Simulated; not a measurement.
# WCo4, PBE: a self-consistent calculation at fixed positions

Program: an electronic-structure code (development build), plane waves with its own PAW datasets. The cell is a known structure type with other elements put in, then strained and with its atoms displaced. It was generated, and needn't be a real material.

## Input

Lengths are in Å, energies in eV and positions fractional. Keys for the starting density, mixing and convergence are left out.

```yaml
crystal:
  lattice:
    - [-0.00157, 0.003133, 3.536889]
    - [2.874764, -2.903787, 1.764671]
    - [2.828066, 2.855519, -1.76719]
  atoms:
    - { symbol: W, position: [0.989706, 0.996532, 0.000985] }
    - { symbol: Co, position: [0.403371, 0.854217, 0.604954] }
    - { symbol: Co, position: [0.187452, 0.410288, 0.801161] }
    - { symbol: Co, position: [0.612431, 0.196118, 0.405712] }
    - { symbol: Co, position: [0.747653, 0.591384, 0.148387] }
kpoints:
  mp_grid: { grid: [6, 5, 5], shift: [0.5, 0.0, 0.5] }
magnetization:
  spin_polarized: false
scf:
  occupations: { method: fermi_dirac }
  lower_state_search: "off"
hamiltonian:
  pseudopotentials: { kind: paw }
  xc: pbe
basis:
  ecutwfc: 420
```

## Result

- Free energy: -30888.5508 eV per cell, -6177.7102 eV per atom (its zero depends on the PAW datasets)
- Energy extrapolated to zero smearing: -30888.4105 eV per cell
- Valence electrons: 82
- k-points at the start of the run: 75
- Spin: not polarised

Electrons near each atom are the smooth valence density's integral over a sphere (radii in Å: W 1.40, Co 1.39). The spheres may overlap, only waves up to 11 Å⁻¹ are summed, and the values aren't ionic charges.

| Atom | Electrons |
|---|---|
| W 1 | 12.90 |
| Co 2 | 17.26 |
| Co 3 | 17.19 |
| Co 4 | 17.13 |
| Co 5 | 17.19 |

Long-wave Fourier components of the smooth valence density, as its integral over the cell times exp(-iG·r), in electrons:

| h k l | d, Å | Re | Im |
|---|---|---|---|
| 0 1 0 | 4.088 | -0.94 | -1.81 |
| 0 0 1 | 4.019 | -0.49 | 2.80 |
| 1 0 0 | 3.017 | -8.01 | 2.46 |
| 1 1 -1 | 3.012 | -2.03 | 4.12 |
| 1 0 -1 | 3.007 | -5.29 | -0.50 |
| 1 1 0 | 3.005 | -5.77 | -3.62 |
| 0 1 -1 | 2.881 | -11.0 | 3.28 |
| 0 1 1 | 2.851 | -12.7 | 4.68 |
| 1 -1 0 | 2.091 | -6.59 | -0.21 |
| 1 2 -1 | 2.087 | -9.08 | 6.85 |
| 1 -1 -1 | 2.082 | 42.8 | 3.93 |
| 1 2 0 | 2.079 | 40.2 | -2.54 |
| 1 0 1 | 2.072 | 41.2 | 5.27 |
| 1 1 -2 | 2.070 | 42.6 | -4.60 |

This state isn't known to be the ground state.
